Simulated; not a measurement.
# I2O4Sr2Bi2, PBE: a self-consistent calculation at fixed positions

Program: an electronic-structure code (development build), plane waves with its own PAW datasets. The cell is strained, with displaced atoms. It was generated, and needn't be a real material.

## Input

Lengths are in Å, energies in eV and positions fractional. Keys for the starting density, mixing and convergence are left out.

```yaml
crystal:
  lattice:
    - [5.705379, -0.030127, 0.002298]
    - [2.887408, -6.792897, 0.070776]
    - [-0.002244, 0.05902, -5.66755]
  atoms:
    - { symbol: I, position: [0.724648, 0.501542, 0.745784] }
    - { symbol: I, position: [0.244273, 0.481226, 0.264542] }
    - { symbol: O, position: [0.216808, 0.018528, 0.008137] }
    - { symbol: O, position: [0.726145, 0.015397, 0.513978] }
    - { symbol: O, position: [0.757641, 0.990721, 0.984034] }
    - { symbol: O, position: [0.23768, 0.003462, 0.512075] }
    - { symbol: Sr, position: [0.403459, 0.200629, 0.753433] }
    - { symbol: Sr, position: [0.591337, 0.822414, 0.248765] }
    - { symbol: Bi, position: [0.068635, 0.848332, 0.736826] }
    - { symbol: Bi, position: [0.920614, 0.146287, 0.252443] }
kpoints:
  mp_grid: { grid: [4, 3, 3], shift: [0.5, 0.5, 0.5] }
magnetization:
  spin_polarized: false
scf:
  occupations: { method: fermi_dirac, width: 0.0108 }
hamiltonian:
  pseudopotentials: { kind: paw }
  xc: pbe
basis:
  ecutwfc: 420
```

## Result

- Free energy: -49184.7215 eV per cell, -4918.4721 eV per atom (its zero depends on the PAW datasets)
- Energy extrapolated to zero smearing: -49184.7215 eV per cell
- Valence electrons: 108
- k-points at the start of the run: 18
- Spin: not polarised

Electrons near each atom are the smooth valence density's integral over a sphere (radii in Å: I 1.40, O 0.95, Sr 1.40, Bi 1.40). The spheres may overlap, only waves up to 11 Å⁻¹ are summed, and the values aren't ionic charges.

| Atom | Electrons |
|---|---|
| I 1 | 15.16 |
| I 2 | 15.16 |
| O 3 | 5.69 |
| O 4 | 5.69 |
| O 5 | 5.69 |
| O 6 | 5.68 |
| Sr 7 | 8.20 |
| Sr 8 | 8.15 |
| Bi 9 | 12.78 |
| Bi 10 | 12.82 |

Long-wave Fourier components of the smooth valence density, as its integral over the cell times exp(-iG·r), in electrons:

| h k l | d, Å | Re | Im |
|---|---|---|---|
| 0 1 0 | 6.777 | 14.1 | -2.88 |
| 0 0 1 | 5.667 | -2.65 | 1.25 |
| 1 1 0 | 5.278 | 8.94 | 1.75 |
| 1 0 0 | 5.239 | 7.78 | 0.42 |
| 0 1 -1 | 4.392 | 7.52 | -0.01 |
| 0 1 1 | 4.303 | -5.50 | -0.39 |
| 1 1 -1 | 3.879 | -8.15 | -4.61 |
| 1 0 1 | 3.861 | -8.89 | -0.94 |
| 1 1 1 | 3.846 | 7.17 | 2.47 |
| 1 0 -1 | 3.833 | 10.2 | 3.21 |
| 1 2 0 | 3.560 | 6.56 | 0.17 |
| 1 -1 0 | 3.524 | 9.36 | 0.51 |
| 0 2 0 | 3.388 | 28.3 | 1.62 |
| 1 2 -1 | 3.037 | 44.6 | 4.21 |

This state isn't known to be the ground state.
